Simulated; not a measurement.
# ZnPtC6N6, a composed functional: a self-consistent calculation at fixed positions

Program: an electronic-structure code (development build), plane waves with its own PAW datasets. The cell is strained, with displaced atoms. It was generated, and needn't be a real material.

## Input

Lengths are in Å, energies in eV and positions fractional. Keys for the starting density, mixing and convergence are left out.

```yaml
crystal:
  lattice:
    - [-0.07122565, 5.2139167, 5.47322736]
    - [5.07120723, -0.04072722, 5.44272893]
    - [4.96459546, 5.0768065, 0.06588456]
  atoms:
    - { symbol: Zn, position: [0.51214228, 0.50389871, 0.49109085] }
    - { symbol: Pt, position: [0.999517, 0.00598357, 0.99383087] }
    - { symbol: C, position: [0.18770478, 0.19767323, 0.81056859] }
    - { symbol: C, position: [0.80545829, 0.81073441, 0.19807368] }
    - { symbol: C, position: [0.80166913, 0.19661142, 0.19375902] }
    - { symbol: C, position: [0.2003725, 0.81203889, 0.80475611] }
    - { symbol: C, position: [0.19360303, 0.80775864, 0.20023099] }
    - { symbol: C, position: [0.80446288, 0.18792643, 0.8054348] }
    - { symbol: "N", position: [0.30011116, 0.2948386, 0.7018723] }
    - { symbol: "N", position: [0.71112576, 0.70015655, 0.29913176] }
    - { symbol: "N", position: [0.70340759, 0.30314852, 0.29641894] }
    - { symbol: "N", position: [0.30433813, 0.70050017, 0.70607477] }
    - { symbol: "N", position: [0.29777915, 0.69429265, 0.2977882] }
    - { symbol: "N", position: [0.69307031, 0.2996252, 0.70423452] }
kpoints:
  mp_grid: { grid: [3, 3, 3], shift: [0.5, 0.5, 0.5] }
magnetization:
  spin_polarized: false
scf:
  occupations: { method: fermi_dirac, width: 0.1005 }
  lower_state_search: "off"
hamiltonian:
  pseudopotentials: { kind: paw }
  xc: { exchange: { rpw86: 0.84, slater: 0.16 }, correlation: lda }
basis:
  ecutwfc: 420
```

## Result

- Free energy: -19868.5611 eV per cell, -1419.1829 eV per atom (its zero depends on the PAW datasets)
- Energy extrapolated to zero smearing: -19868.5611 eV per cell
- Valence electrons: 84
- k-points at the start of the run: 14
- Spin: not polarised

Electrons near each atom are the smooth valence density's integral over a sphere (radii in Å: Zn 1.40, Pt 1.40, C 1.06, N 1.02). The spheres may overlap, only waves up to 11 Å⁻¹ are summed, and the values aren't ionic charges.

| Atom | Electrons |
|---|---|
| Zn 1 | 11.59 |
| Pt 2 | 17.74 |
| C 3 | 4.74 |
| C 4 | 4.81 |
| C 5 | 5.17 |
| C 6 | 5.17 |
| C 7 | 5.13 |
| C 8 | 4.96 |
| N 9 | 5.36 |
| N 10 | 5.45 |
| N 11 | 5.64 |
| N 12 | 5.61 |
| N 13 | 5.64 |
| N 14 | 5.51 |

Long-wave Fourier components of the smooth valence density, as its integral over the cell times exp(-iG·r), in electrons:

| h k l | d, Å | Re | Im |
|---|---|---|---|
| 1 0 0 | 6.107 | 3.48 | 0.95 |
| 0 1 0 | 6.063 | 3.56 | -0.49 |
| 1 1 1 | 5.989 | 4.25 | 0.43 |
| 0 0 1 | 5.892 | 3.71 | -0.02 |
| 1 1 0 | 5.424 | 44.0 | -1.36 |
| 1 0 1 | 5.163 | 43.4 | -0.37 |
| 0 1 1 | 5.051 | 43.2 | 0.44 |
| 2 1 1 | 3.775 | 13.9 | -1.81 |
| 1 2 1 | 3.710 | 14.1 | 0.35 |
| 0 1 -1 | 3.706 | 14.1 | -2.32 |
| 1 0 -1 | 3.683 | 13.7 | -1.09 |
| 1 -1 0 | 3.675 | 14.2 | -0.14 |
| 1 1 2 | 3.549 | 13.2 | 0.39 |
| 2 1 0 | 3.255 | 2.37 | 0.72 |

This state isn't known to be the ground state.
